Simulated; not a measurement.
# CeS, PBE: a self-consistent calculation at fixed positions

Program: an electronic-structure code (development build), plane waves with its own PAW datasets. The cell is strained, with displaced atoms. It was generated, and needn't be a real material.

## Input

Lengths are in Å, energies in eV and positions fractional. Keys for the starting density, mixing and convergence are left out.

```yaml
crystal:
  lattice:
    - [-0.002803, 2.85547, 2.963156]
    - [2.861388, 0.034566, 2.925787]
    - [2.925947, 2.882661, -0.029994]
  atoms:
    - { symbol: Ce, position: [0.972129, 0.967198, 0.048274] }
    - { symbol: S, position: [0.452982, 0.567746, 0.537563] }
kpoints:
  mp_grid: { grid: [5, 6, 5], shift: [0.0, 0.5, 0.5] }
magnetization:
  spin_polarized: false
scf:
  occupations: { method: fermi_dirac }
  lower_state_search: "off"
hamiltonian:
  pseudopotentials: { kind: paw }
  xc: pbe
basis:
  ecutwfc: 420
```

## Result

- Free energy: -7481.4457 eV per cell, -3740.7229 eV per atom (its zero depends on the PAW datasets)
- Energy extrapolated to zero smearing: -7481.3468 eV per cell
- Valence electrons: 18
- k-points at the start of the run: 75
- Spin: not polarised

Electrons near each atom are the smooth valence density's integral over a sphere (radii in Å: Ce 1.40, S 1.32). The spheres may overlap, only waves up to 11 Å⁻¹ are summed, and the values aren't ionic charges.

| Atom | Electrons |
|---|---|
| Ce 1 | 9.39 |
| S 2 | 5.48 |

Long-wave Fourier components of the smooth valence density, as its integral over the cell times exp(-iG·r), in electrons:

| h k l | d, Å | Re | Im |
|---|---|---|---|
| 0 0 1 | 3.397 | 2.16 | -0.91 |
| 1 0 0 | 3.353 | 2.34 | 0.02 |
| 1 1 1 | 3.352 | 2.49 | 1.58 |
| 0 1 0 | 3.297 | 2.41 | 2.40 |
| 1 1 0 | 2.959 | 6.73 | 1.33 |
| 0 1 1 | 2.894 | 6.22 | -1.94 |
| 1 0 1 | 2.851 | 6.54 | -0.39 |
| 1 0 -1 | 2.093 | 2.49 | 1.36 |
| 2 1 1 | 2.056 | 2.60 | 0.37 |
| 1 1 2 | 2.053 | 2.42 | -0.91 |
| 0 1 -1 | 2.050 | 2.40 | 0.66 |
| 1 2 1 | 2.046 | 2.26 | -0.18 |
| 1 -1 0 | 2.010 | 2.19 | 0.51 |
| 1 1 -1 | 1.788 | 0.28 | 0.46 |

This state isn't known to be the ground state.
